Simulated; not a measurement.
# Ag2Se4Cl2, PBE: a self-consistent calculation at fixed positions

Program: an electronic-structure code (development build), plane waves with its own PAW datasets. The cell is a known structure type with other elements put in, then strained and with its atoms displaced. It was generated, and needn't be a real material.

## Input

Lengths are in Å, energies in eV and positions fractional. Keys for the starting density, mixing and convergence are left out.

```yaml
crystal:
  lattice:
    - [-0.008487, 6.121732, 0.033833]
    - [5.933238, -0.008487, -0.066529]
    - [3.022415, 3.026091, -5.551916]
  atoms:
    - { symbol: Ag, position: [0.031531, 0.001821, 0.989681] }
    - { symbol: Ag, position: [0.782381, 0.250025, 0.463447] }
    - { symbol: Se, position: [0.361507, 0.40001, 0.757437] }
    - { symbol: Se, position: [0.601721, 0.129291, 0.254664] }
    - { symbol: Se, position: [0.841673, 0.906482, 0.783348] }
    - { symbol: Se, position: [0.147831, 0.634426, 0.223919] }
    - { symbol: Cl, position: [0.475394, 0.450152, 0.022051] }
    - { symbol: Cl, position: [0.297426, 0.858189, 0.403797] }
kpoints:
  mp_grid: { grid: [4, 4, 3], shift: [0.0, 0.5, 0.5] }
magnetization:
  spin_polarized: false
scf:
  occupations: { method: fermi_dirac }
  lower_state_search: "off"
hamiltonian:
  pseudopotentials: { kind: paw }
  xc: pbe
basis:
  ecutwfc: 420
```

## Result

- Free energy: -39211.3597 eV per cell, -4901.4200 eV per atom (its zero depends on the PAW datasets)
- Energy extrapolated to zero smearing: -39211.2546 eV per cell
- Valence electrons: 116
- k-points at the start of the run: 24
- Spin: not polarised

Electrons near each atom are the smooth valence density's integral over a sphere (radii in Å: Ag 1.40, Se 1.40, Cl 1.28). The spheres may overlap, only waves up to 11 Å⁻¹ are summed, and the values aren't ionic charges.

| Atom | Electrons |
|---|---|
| Ag 1 | 18.22 |
| Ag 2 | 18.13 |
| Se 3 | 14.90 |
| Se 4 | 15.38 |
| Se 5 | 14.98 |
| Se 6 | 15.02 |
| Cl 7 | 6.24 |
| Cl 8 | 6.40 |

Long-wave Fourier components of the smooth valence density, as its integral over the cell times exp(-iG·r), in electrons:

| h k l | d, Å | Re | Im |
|---|---|---|---|
| 0 0 1 | 5.534 | 6.80 | -6.58 |
| 1 0 0 | 5.382 | 8.33 | 4.93 |
| 1 0 1 | 5.332 | 8.83 | -12.2 |
| 0 1 1 | 5.277 | 7.83 | 13.4 |
| 0 1 0 | 5.181 | 15.3 | -14.0 |
| 1 -1 0 | 4.266 | -0.80 | 4.80 |
| 1 1 1 | 4.254 | -0.03 | 5.53 |
| 1 -1 -1 | 3.418 | 43.0 | -53.6 |
| 1 1 2 | 3.386 | 30.1 | -41.3 |
| 1 1 0 | 3.360 | 33.9 | 38.9 |
| 1 -1 1 | 3.341 | 25.7 | 46.4 |
| 1 0 -1 | 3.175 | 11.8 | -15.3 |
| 0 1 2 | 3.164 | 14.5 | -0.39 |
| 1 0 2 | 3.145 | 6.88 | 10.9 |

This state isn't known to be the ground state.
